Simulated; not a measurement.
# H2F4Na2, r2SCAN: a self-consistent calculation at fixed positions

Program: an electronic-structure code (development build), plane waves with its own PAW datasets. The cell is strained, with displaced atoms. It was generated, and needn't be a real material.

## Input

Lengths are in Å, energies in eV and positions fractional. Keys for the starting density, mixing and convergence are left out.

```yaml
crystal:
  lattice:
    - [5.24135, 3.054103, 0.078598]
    - [-1.725212, 3.016162, -0.006722]
    - [1.803399, 1.040291, 4.640186]
  atoms:
    - { symbol: H, position: [0.998825, 0.518261, 0.499663] }
    - { symbol: H, position: [0.492923, 0.986535, 0.479103] }
    - { symbol: F, position: [0.066456, 0.48486, 0.283355] }
    - { symbol: F, position: [0.583925, 0.024321, 0.269474] }
    - { symbol: F, position: [0.401945, 0.027375, 0.71701] }
    - { symbol: F, position: [0.919344, 0.456069, 0.749745] }
    - { symbol: Na, position: [0.003915, 0.057905, 0.00404] }
    - { symbol: Na, position: [0.512518, 0.506264, 0.999752] }
kpoints:
  mp_grid: { grid: [3, 5, 4], shift: [0.0, 0.5, 0.0] }
magnetization:
  spin_polarized: false
scf:
  occupations: { method: fermi_dirac }
  lower_state_search: "off"
hamiltonian:
  pseudopotentials: { kind: paw }
  xc: r2scan
basis:
  ecutwfc: 500
```

## Result

- Free energy: -6254.7409 eV per cell, -781.8426 eV per atom (its zero depends on the PAW datasets)
- Energy extrapolated to zero smearing: -6254.7409 eV per cell
- Valence electrons: 48
- k-points at the start of the run: 31
- Spin: not polarised

Electrons near each atom are the smooth valence density's integral over a sphere (radii in Å: H 0.66, F 0.96, Na 1.40). The spheres may overlap, only waves up to 11 Å⁻¹ are summed, and the values aren't ionic charges.

| Atom | Electrons |
|---|---|
| H 1 | 1.13 |
| H 2 | 1.29 |
| F 3 | 6.87 |
| F 4 | 6.90 |
| F 5 | 6.84 |
| F 6 | 6.82 |
| Na 7 | 8.46 |
| Na 8 | 8.28 |

Long-wave Fourier components of the smooth valence density, as its integral over the cell times exp(-iG·r), in electrons:

| h k l | d, Å | Re | Im |
|---|---|---|---|
| 1 0 0 | 5.502 | 0.76 | 0.44 |
| 1 0 1 | 4.620 | 1.76 | 1.49 |
| 0 0 1 | 4.613 | 10.5 | -0.11 |
| 0 1 0 | 3.475 | -0.34 | -6.26 |
| 2 0 1 | 2.978 | -7.76 | -2.88 |
| 1 0 -1 | 2.972 | -0.55 | 1.06 |
| 1 1 0 | 2.950 | -6.53 | -4.38 |
| 1 -1 0 | 2.926 | -7.11 | 1.44 |
| 1 1 1 | 2.782 | 26.7 | -3.03 |
| 0 1 -1 | 2.781 | -2.03 | -1.46 |
| 1 -1 1 | 2.772 | 25.1 | 2.40 |
| 0 1 1 | 2.770 | -0.03 | -1.96 |
| 2 0 0 | 2.751 | 24.3 | -0.30 |
| 1 0 2 | 2.543 | -1.55 | 1.99 |

This state isn't known to be the ground state.
